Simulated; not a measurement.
# RbAg2GeS4, r2SCAN: a self-consistent calculation at fixed positions

Program: an electronic-structure code (development build), plane waves with its own PAW datasets. The cell is a known structure type with other elements put in, then strained and with its atoms displaced. It was generated, and needn't be a real material.

## Input

Lengths are in Å, energies in eV and positions fractional. Keys for the starting density, mixing and convergence are left out.

```yaml
crystal:
  lattice:
    - [-3.356553, 3.372874, 4.139905]
    - [3.363606, -3.416235, 4.180924]
    - [3.372594, 3.432275, -4.175186]
  atoms:
    - { symbol: Rb, position: [0.480189, 0.472708, 0.985823] }
    - { symbol: Ag, position: [0.72405, 0.209424, 0.48281] }
    - { symbol: Ag, position: [0.26929, 0.740374, 0.515676] }
    - { symbol: Ge, position: [0.006969, 0.018718, 0.030348] }
    - { symbol: S, position: [0.355155, 0.321924, 0.38123] }
    - { symbol: S, position: [0.664474, 0.042692, 0.996868] }
    - { symbol: S, position: [0.980177, 0.968216, 0.671352] }
    - { symbol: S, position: [0.052939, 0.678568, 0.017616] }
kpoints:
  mp_grid: { grid: [4, 4, 4], shift: [0.0, 0.0, 0.5] }
magnetization:
  spin_polarized: false
scf:
  occupations: { method: fermi_dirac }
  lower_state_search: "off"
hamiltonian:
  pseudopotentials: { kind: paw }
  xc: r2scan
basis:
  ecutwfc: 500
```

## Result

- Free energy: -26415.7119 eV per cell, -3301.9640 eV per atom (its zero depends on the PAW datasets)
- Energy extrapolated to zero smearing: -26415.6548 eV per cell
- Valence electrons: 85
- k-points at the start of the run: 32
- Spin: not polarised

Electrons near each atom are the smooth valence density's integral over a sphere (radii in Å: Rb 1.40, Ag 1.40, Ge 1.40, S 1.32). The spheres may overlap, only waves up to 11 Å⁻¹ are summed, and the values aren't ionic charges.

| Atom | Electrons |
|---|---|
| Rb 1 | 7.49 |
| Ag 2 | 17.94 |
| Ag 3 | 17.92 |
| Ge 4 | 13.83 |
| S 5 | 5.51 |
| S 6 | 5.46 |
| S 7 | 5.45 |
| S 8 | 5.33 |

Long-wave Fourier components of the smooth valence density, as its integral over the cell times exp(-iG·r), in electrons:

| h k l | d, Å | Re | Im |
|---|---|---|---|
| 0 1 -1 | 5.295 | 10.4 | 0.21 |
| 1 0 0 | 5.241 | 4.45 | -2.07 |
| 0 1 0 | 5.240 | 13.4 | -2.31 |
| 1 0 -1 | 5.231 | 11.6 | 0.94 |
| 0 0 1 | 4.799 | -10.4 | -1.30 |
| 1 -1 0 | 4.776 | -11.1 | 3.55 |
| 1 1 -1 | 4.160 | -16.3 | -3.68 |
| 1 -1 1 | 3.402 | 32.9 | -3.10 |
| 1 -1 -1 | 3.368 | 33.8 | -2.19 |
| 1 1 -2 | 3.153 | 38.3 | 15.7 |
| 0 2 -1 | 3.150 | 39.2 | -0.99 |
| 1 1 0 | 3.134 | 39.1 | 13.2 |
| 2 0 -1 | 3.124 | 38.5 | -6.54 |
| 0 1 -2 | 2.866 | -0.73 | 5.92 |

This state isn't known to be the ground state.
